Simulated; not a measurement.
# Li3BrO, PBE: a self-consistent calculation at fixed positions

Program: an electronic-structure code (development build), plane waves with its own PAW datasets. The cell is strained, with displaced atoms. It was generated, and needn't be a real material.

## Input

Lengths are in Å, energies in eV and positions fractional. Keys for the starting density, mixing and convergence are left out.

```yaml
crystal:
  lattice:
    - [4.063167, -0.016891, -0.069844]
    - [-0.016891, 3.965546, -0.012339]
    - [-0.069844, -0.012339, 4.068236]
  atoms:
    - { symbol: Li, position: [0.509198, 0.98223, 0.019583] }
    - { symbol: Li, position: [0.982146, 0.485008, 0.003367] }
    - { symbol: Li, position: [0.995703, 0.012477, 0.520164] }
    - { symbol: Br, position: [0.468881, 0.502567, 0.502448] }
    - { symbol: O, position: [0.01126, 0.014348, 0.001503] }
kpoints:
  mp_grid: { grid: [5, 5, 5], shift: [0.0, 0.5, 0.0] }
magnetization:
  spin_polarized: false
scf:
  occupations: { method: fermi_dirac }
  lower_state_search: "off"
hamiltonian:
  pseudopotentials: { kind: paw }
  xc: pbe
basis:
  ecutwfc: 420
```

## Result

- Free energy: -3970.5801 eV per cell, -794.1160 eV per atom (its zero depends on the PAW datasets)
- Energy extrapolated to zero smearing: -3970.5801 eV per cell
- Valence electrons: 22
- k-points at the start of the run: 63
- Spin: not polarised

Electrons near each atom are the smooth valence density's integral over a sphere (radii in Å: Li 1.40, Br 1.40, O 0.95). The spheres may overlap, only waves up to 11 Å⁻¹ are summed, and the values aren't ionic charges.

| Atom | Electrons |
|---|---|
| Li 1 | 3.00 |
| Li 2 | 3.19 |
| Li 3 | 3.04 |
| Br 4 | 6.15 |
| O 5 | 5.66 |

Long-wave Fourier components of the smooth valence density, as its integral over the cell times exp(-iG·r), in electrons:

| h k l | d, Å | Re | Im |
|---|---|---|---|
| 0 0 1 | 4.066 | 3.21 | -0.02 |
| 1 0 0 | 4.061 | 3.27 | -0.81 |
| 0 1 0 | 3.965 | 3.21 | -0.55 |
| 1 0 -1 | 2.924 | 5.46 | 0.14 |
| 1 -1 0 | 2.849 | 5.24 | 1.11 |
| 0 1 -1 | 2.848 | 5.23 | -0.25 |
| 0 1 1 | 2.830 | 5.25 | -0.31 |
| 1 0 1 | 2.825 | 5.19 | 0.78 |
| 1 1 0 | 2.825 | 5.15 | -0.82 |
| 1 -1 -1 | 2.355 | -2.70 | -0.60 |
| 1 1 -1 | 2.352 | -2.72 | -1.64 |
| 1 -1 1 | 2.312 | -2.62 | 0.28 |
| 1 1 1 | 2.290 | -2.66 | -0.73 |
| 0 0 2 | 2.033 | 8.30 | -0.89 |

This state isn't known to be the ground state.
